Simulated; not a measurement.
# Li2GeTeO6, PBE: a self-consistent calculation at fixed positions

Program: an electronic-structure code (development build), plane waves with its own PAW datasets. The cell is strained, with displaced atoms. It was generated, and needn't be a real material.

## Input

Lengths are in Å, energies in eV and positions fractional. Keys for the starting density, mixing and convergence are left out.

```yaml
crystal:
  lattice:
    - [2.401838, 4.172932, -0.135054]
    - [-2.354873, 4.145817, -0.126299]
    - [-0.024028, -2.917234, 4.756172]
  atoms:
    - { symbol: Li, position: [0.293157, 0.323302, 0.905497] }
    - { symbol: Li, position: [0.027955, 0.99926, 0.055475] }
    - { symbol: Ge, position: [0.493517, 0.54758, 0.538573] }
    - { symbol: Te, position: [0.848998, 0.80015, 0.517349] }
    - { symbol: O, position: [0.861247, 0.636002, 0.723804] }
    - { symbol: O, position: [0.278351, 0.809839, 0.702589] }
    - { symbol: O, position: [0.615031, 0.266316, 0.708371] }
    - { symbol: O, position: [0.081791, 0.43547, 0.293735] }
    - { symbol: O, position: [0.716148, 0.088307, 0.294935] }
    - { symbol: O, position: [0.487494, 0.669299, 0.278264] }
kpoints:
  mp_grid: { grid: [5, 5, 4], shift: [0.0, 0.0, 0.5] }
magnetization:
  spin_polarized: false
scf:
  occupations: { method: fermi_dirac, width: 0.0593 }
  lower_state_search: "off"
hamiltonian:
  pseudopotentials: { kind: paw }
  xc: pbe
basis:
  ecutwfc: 420
```

## Result

- Free energy: -15079.7517 eV per cell, -1507.9752 eV per atom (its zero depends on the PAW datasets)
- Energy extrapolated to zero smearing: -15079.7517 eV per cell
- Valence electrons: 72
- k-points at the start of the run: 50
- Spin: not polarised

Electrons near each atom are the smooth valence density's integral over a sphere (radii in Å: Li 1.40, Ge 1.40, Te 1.40, O 0.95). The spheres may overlap, only waves up to 11 Å⁻¹ are summed, and the values aren't ionic charges.

| Atom | Electrons |
|---|---|
| Li 1 | 3.12 |
| Li 2 | 3.37 |
| Ge 3 | 17.58 |
| Te 4 | 17.02 |
| O 5 | 6.21 |
| O 6 | 6.41 |
| O 7 | 5.94 |
| O 8 | 5.95 |
| O 9 | 5.79 |
| O 10 | 5.97 |

Long-wave Fourier components of the smooth valence density, as its integral over the cell times exp(-iG·r), in electrons:

| h k l | d, Å | Re | Im |
|---|---|---|---|
| 0 0 1 | 4.662 | -26.9 | 4.32 |
| 1 1 -1 | 4.051 | -3.01 | -9.82 |
| 1 0 0 | 3.940 | -6.01 | 10.6 |
| 0 1 0 | 3.912 | -10.5 | 15.0 |
| 1 0 -1 | 3.622 | 6.25 | -8.15 |
| 0 1 -1 | 3.586 | 12.4 | -12.0 |
| 1 1 0 | 3.477 | 6.68 | 8.36 |
| 1 1 -2 | 2.761 | 4.07 | 12.1 |
| 1 0 1 | 2.630 | 5.53 | -10.5 |
| 0 1 1 | 2.627 | 3.66 | -13.9 |
| 2 1 -1 | 2.405 | 12.2 | 0.83 |
| 1 2 -1 | 2.381 | 3.61 | -0.17 |
| 1 -1 0 | 2.378 | 9.38 | 2.11 |
| 1 0 -2 | 2.356 | -1.65 | -0.68 |

This state isn't known to be the ground state.
